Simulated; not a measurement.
# GaTa4Se8, PBE: a self-consistent calculation at fixed positions

Program: an electronic-structure code (development build), plane waves with its own PAW datasets. The cell is disordered. It was generated, and needn't be a real material.

## Input

Lengths are in Å, energies in eV and positions fractional. Keys for the starting density, mixing and convergence are left out.

```yaml
crystal:
  lattice:
    - [5.377175, 0.309751, 0.841325]
    - [-0.086132, 8.153769, -1.617565]
    - [0.125594, -0.738835, 7.066754]
  atoms:
    - { symbol: Ga, position: [0.069032, 0.07406, 0.293725] }
    - { symbol: Ta, position: [0.570264, 0.515262, 0.732163] }
    - { symbol: Ta, position: [0.527018, 0.03544, 0.990477] }
    - { symbol: Ta, position: [0.010565, 0.776637, 0.94845] }
    - { symbol: Ta, position: [0.221408, 0.440112, 0.274114] }
    - { symbol: Se, position: [0.030569, 0.160007, 0.964622] }
    - { symbol: Se, position: [0.506127, 0.005157, 0.398695] }
    - { symbol: Se, position: [0.243576, 0.789455, 0.543643] }
    - { symbol: Se, position: [0.802082, 0.140682, 0.656061] }
    - { symbol: Se, position: [0.749036, 0.803162, 0.589689] }
    - { symbol: Se, position: [0.717708, 0.305473, 0.304864] }
    - { symbol: Se, position: [0.67142, 0.635048, 0.226222] }
    - { symbol: Se, position: [0.059936, 0.402823, 0.796924] }
kpoints:
  mp_grid: { grid: [4, 3, 3], shift: [0.5, 0.5, 0.0] }
magnetization:
  spin_polarized: false
scf:
  occupations: { method: fermi_dirac }
  lower_state_search: "off"
hamiltonian:
  pseudopotentials: { kind: paw }
  xc: pbe
basis:
  ecutwfc: 420
```

## Result

- Free energy: -87254.8820 eV per cell, -6711.9140 eV per atom (its zero depends on the PAW datasets)
- Energy extrapolated to zero smearing: -87254.6769 eV per cell
- Valence electrons: 193
- k-points at the start of the run: 18
- Spin: not polarised

Electrons near each atom are the smooth valence density's integral over a sphere (radii in Å: Ga 1.40, Ta 1.40, Se 1.40). The spheres may overlap, only waves up to 11 Å⁻¹ are summed, and the values aren't ionic charges.

| Atom | Electrons |
|---|---|
| Ga 1 | 11.99 |
| Ta 2 | 10.62 |
| Ta 3 | 10.74 |
| Ta 4 | 10.68 |
| Ta 5 | 10.66 |
| Se 6 | 15.08 |
| Se 7 | 14.93 |
| Se 8 | 14.91 |
| Se 9 | 15.03 |
| Se 10 | 14.97 |
| Se 11 | 14.97 |
| Se 12 | 14.86 |
| Se 13 | 14.93 |

Long-wave Fourier components of the smooth valence density, as its integral over the cell times exp(-iG·r), in electrons:

| h k l | d, Å | Re | Im |
|---|---|---|---|
| 0 1 0 | 7.923 | 15.6 | -7.16 |
| 0 0 1 | 6.681 | -15.1 | -2.98 |
| 0 1 -1 | 6.096 | -0.90 | -14.0 |
| 1 0 0 | 5.364 | 11.2 | 22.4 |
| 1 0 1 | 4.600 | 19.9 | 8.78 |
| 1 1 0 | 4.590 | 3.35 | -15.4 |
| 0 1 1 | 4.483 | -13.6 | -18.4 |
| 1 -1 0 | 4.308 | -3.88 | 18.9 |
| 1 -1 1 | 4.265 | -1.36 | -7.70 |
| 0 2 -1 | 3.975 | 16.7 | -6.32 |
| 0 2 0 | 3.962 | -2.97 | -8.27 |
| 1 0 -1 | 3.861 | 21.3 | -25.8 |
| 1 1 -1 | 3.825 | 2.07 | -6.46 |
| 1 1 1 | 3.743 | -21.4 | -3.70 |

This state isn't known to be the ground state.
